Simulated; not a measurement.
# OsMgBa2O6, r2SCAN +U with spin-orbit coupling: a self-consistent calculation at fixed positions

Program: an electronic-structure code (development build), plane waves with its own PAW datasets. The cell is a known structure type with other elements put in, at an estimated volume. It was generated, and needn't be a real material.

## Input

Lengths are in Å, energies in eV and positions fractional. Keys for the starting density, mixing and convergence are left out.

```yaml
crystal:
  lattice:
    - [0.0, 4.06176264, 4.06176264]
    - [4.06176264, 0.0, 4.06176264]
    - [4.06176264, 4.06176264, 0.0]
  atoms:
    - { symbol: Os, position: [0.0, 0.0, 0.0] }
    - { symbol: Mg, position: [0.5, 0.5, 0.5] }
    - { symbol: Ba, position: [0.25, 0.25, 0.25] }
    - { symbol: Ba, position: [0.75, 0.75, 0.75] }
    - { symbol: O, position: [0.758508459, 0.241491541, 0.241491541] }
    - { symbol: O, position: [0.241491541, 0.758508459, 0.758508459] }
    - { symbol: O, position: [0.241491541, 0.758508459, 0.241491541] }
    - { symbol: O, position: [0.758508459, 0.241491541, 0.758508459] }
    - { symbol: O, position: [0.241491541, 0.241491541, 0.758508459] }
    - { symbol: O, position: [0.758508459, 0.758508459, 0.241491541] }
kpoints:
  mp_grid: { grid: [4, 4, 4], shift: [0.0, 0.0, 0.0] }
magnetization:
  noncollinear: true
  spin_orbit: true
scf:
  occupations: { method: fermi_dirac, width: 0.0125 }
hamiltonian:
  pseudopotentials: { kind: paw_fr }
  xc: r2scan
  hubbard:
    projectors: all-electron-ortho-atomic
    sites: [{ species: Os, l: d, u_eff: 2.2 }]
basis:
  ecutwfc: 500
```

## Result

- Free energy: -28619.0203 eV per cell, -2861.9020 eV per atom (its zero depends on the PAW datasets)
- Energy extrapolated to zero smearing: -28619.0201 eV per cell
- Valence electrons: 82
- k-points at the start of the run: 36 (the crystal's symmetry wasn't imposed)
- Spin: spinor wavefunctions, with every site's spin moment under 0.01 μB

Electrons near each atom are the smooth valence density's integral over a sphere (radii in Å: Os 1.40, Mg 1.40, Ba 1.40, O 0.95). The spheres may overlap, only waves up to 11 Å⁻¹ are summed, and the values aren't ionic charges.

| Atom | Electrons |
|---|---|
| Os 1 | 15.48 |
| Mg 2 | 9.51 |
| Ba 3 | 7.40 |
| Ba 4 | 7.40 |
| O 5 | 5.72 |
| O 6 | 5.72 |
| O 7 | 5.72 |
| O 8 | 5.72 |
| O 9 | 5.72 |
| O 10 | 5.72 |

Eigenvalues of the Hubbard occupation matrices (spin and orbital together):

- Os 1 5d: 0.44 0.44 0.44 0.44 0.46 0.46 0.62 0.62 0.91 0.91

Long-wave Fourier components of the smooth valence density, as its integral over the cell times exp(-iG·r), in electrons:

| h k l | d, Å | Re | Im |
|---|---|---|---|
| 0 0 1 | 4.690 | 5.53 | 0.00 |
| 0 1 0 | 4.690 | 5.53 | 0.00 |
| 1 0 0 | 4.690 | 5.53 | 0.00 |
| 1 1 1 | 4.690 | 5.53 | 0.00 |
| 0 1 1 | 4.062 | 19.0 | 0.00 |
| 1 0 1 | 4.062 | 19.0 | 0.00 |
| 1 1 0 | 4.062 | 19.0 | 0.00 |
| 0 1 -1 | 2.872 | 13.0 | 0.00 |
| 1 0 -1 | 2.872 | 13.0 | 0.00 |
| 1 1 2 | 2.872 | 12.9 | 0.00 |
| 1 2 1 | 2.872 | 12.9 | 0.00 |
| 1 -1 0 | 2.872 | 13.0 | 0.00 |
| 2 1 1 | 2.872 | 12.9 | 0.00 |
| 0 1 2 | 2.449 | 0.13 | 0.00 |

A later search on this cell and these settings reached a state 41 meV per atom lower, so the state above isn't the ground state.
